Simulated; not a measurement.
# Ir4PdK2, a composed functional: a self-consistent calculation at fixed positions

Program: an electronic-structure code (development build), plane waves with its own PAW datasets. The cell is a known structure type with other elements put in, at an estimated volume. It was generated, and needn't be a real material.

## Input

Lengths are in Å, energies in eV and positions fractional. Keys for the starting density, mixing and convergence are left out.

```yaml
crystal:
  lattice:
    - [6.590726, 0.0, 0.0]
    - [0.0, 6.590726, 0.0]
    - [0.0, 0.0, 3.8331]
  atoms:
    - { symbol: Ir, position: [0.23323, 0.23323, 0.0] }
    - { symbol: Ir, position: [0.76677, 0.23323, 0.0] }
    - { symbol: Ir, position: [0.76677, 0.76677, 0.0] }
    - { symbol: Ir, position: [0.23323, 0.76677, 0.0] }
    - { symbol: Pd, position: [0.0, 0.0, 0.0] }
    - { symbol: K, position: [0.5, 0.0, 0.5] }
    - { symbol: K, position: [0.0, 0.5, 0.5] }
kpoints:
  mp_grid: { grid: [2, 2, 3], shift: [0, 0, 0] }
magnetization:
  spin_polarized: false
scf:
  occupations: { method: methfessel_paxton, width: 0.0204 }
hamiltonian:
  pseudopotentials: { kind: paw }
  xc:
    exchange: pbe
    correlation: pbe
    exx: [{ coeff: 0.228, omega: 1.017 }, { coeff: 0.092 }]
basis:
  ecutwfc: 420
```

## Result

The hybrid ran on the mesh above. Its free energy and density were then corrected to a 3×3×5 mesh, by adding the change that a PBE run showed between the two meshes.

- Free energy: -57776.8488 eV per cell, -8253.8355 eV per atom (its zero depends on the PAW datasets)
- Valence electrons: 104
- k-points at the start of the run: 6
- Spin: not polarised

Electrons near each atom are the smooth valence density's integral over a sphere (radii in Å: Ir 1.40, Pd 1.40, K 1.40). The spheres may overlap, only waves up to 11 Å⁻¹ are summed, and the values aren't ionic charges.

| Atom | Electrons |
|---|---|
| Ir 1 | 15.95 |
| Ir 2 | 15.95 |
| Ir 3 | 15.95 |
| Ir 4 | 15.95 |
| Pd 5 | 18.79 |
| K 6 | 8.07 |
| K 7 | 8.07 |

Long-wave Fourier components of the smooth valence density, as its integral over the cell times exp(-iG·r), in electrons:

| h k l | d, Å | Re | Im |
|---|---|---|---|
| 0 1 0 | 6.591 | 22.6 | 0.00 |
| 1 0 0 | 6.591 | 22.6 | 0.00 |
| 1 1 0 | 4.660 | 1.64 | 0.00 |
| 1 -1 0 | 4.660 | 1.64 | 0.00 |
| 0 0 1 | 3.833 | 49.5 | 0.00 |
| 0 1 1 | 3.313 | 17.1 | 0.00 |
| 0 1 -1 | 3.313 | 17.1 | 0.00 |
| 1 0 1 | 3.313 | 17.1 | 0.00 |
| 1 0 -1 | 3.313 | 17.1 | 0.00 |
| 0 2 0 | 3.295 | -19.1 | 0.00 |
| 2 0 0 | 3.295 | -19.1 | 0.00 |
| 1 1 1 | 2.960 | 21.7 | 0.00 |
| 1 1 -1 | 2.960 | 21.7 | 0.00 |
| 1 -1 1 | 2.960 | 21.7 | 0.00 |

This state isn't known to be the ground state.
